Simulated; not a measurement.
# Sb4Ru2, r2SCAN: a self-consistent calculation at fixed positions

Program: an electronic-structure code (development build), plane waves with its own PAW datasets. The cell is a known structure type with other elements put in, then strained and with its atoms displaced. It was generated, and needn't be a real material.

## Input

Lengths are in Å, energies in eV and positions fractional. Keys for the starting density, mixing and convergence are left out.

```yaml
crystal:
  lattice:
    - [6.084718, 0.007593, 0.017462]
    - [0.008544, 6.829024, 0.008343]
    - [0.00944, 0.004008, 3.283443]
  atoms:
    - { symbol: Sb, position: [0.166331, 0.347154, 0.97862] }
    - { symbol: Sb, position: [0.810633, 0.648067, 0.974783] }
    - { symbol: Sb, position: [0.693322, 0.132616, 0.536162] }
    - { symbol: Sb, position: [0.299949, 0.871552, 0.496246] }
    - { symbol: Ru, position: [0.016465, 0.976166, 0.001048] }
    - { symbol: Ru, position: [0.477141, 0.48066, 0.52091] }
kpoints:
  mp_grid: { grid: [3, 3, 6], shift: [0.0, 0.5, 0.0] }
magnetization:
  spin_polarized: false
scf:
  occupations: { method: fermi_dirac }
  lower_state_search: "off"
hamiltonian:
  pseudopotentials: { kind: paw }
  xc: r2scan
basis:
  ecutwfc: 500
```

## Result

- Free energy: -37778.6484 eV per cell, -6296.4414 eV per atom (its zero depends on the PAW datasets)
- Energy extrapolated to zero smearing: -37778.6207 eV per cell
- Valence electrons: 92
- k-points at the start of the run: 28
- Spin: not polarised

Electrons near each atom are the smooth valence density's integral over a sphere (radii in Å: Sb 1.40, Ru 1.40). The spheres may overlap, only waves up to 11 Å⁻¹ are summed, and the values aren't ionic charges.

| Atom | Electrons |
|---|---|
| Sb 1 | 13.17 |
| Sb 2 | 13.11 |
| Sb 3 | 13.09 |
| Sb 4 | 13.27 |
| Ru 5 | 15.42 |
| Ru 6 | 15.07 |

Long-wave Fourier components of the smooth valence density, as its integral over the cell times exp(-iG·r), in electrons:

| h k l | d, Å | Re | Im |
|---|---|---|---|
| 0 1 0 | 6.829 | 2.47 | -0.06 |
| 1 0 0 | 6.085 | 2.83 | -2.89 |
| 1 1 0 | 4.549 | 13.1 | 2.03 |
| 1 -1 0 | 4.537 | 14.8 | -3.03 |
| 0 2 0 | 3.414 | 13.2 | 5.69 |
| 0 0 1 | 3.283 | 0.18 | 6.02 |
| 2 0 0 | 3.042 | -5.97 | -1.45 |
| 1 2 0 | 2.981 | 30.0 | -0.55 |
| 1 -2 0 | 2.974 | -34.1 | -4.32 |
| 0 1 1 | 2.962 | -1.44 | 0.77 |
| 0 1 -1 | 2.956 | -4.69 | 4.03 |
| 1 0 1 | 2.897 | 29.6 | 0.36 |
| 1 0 -1 | 2.883 | 33.7 | 1.99 |
| 2 1 0 | 2.782 | -20.2 | -5.32 |

This state isn't known to be the ground state.
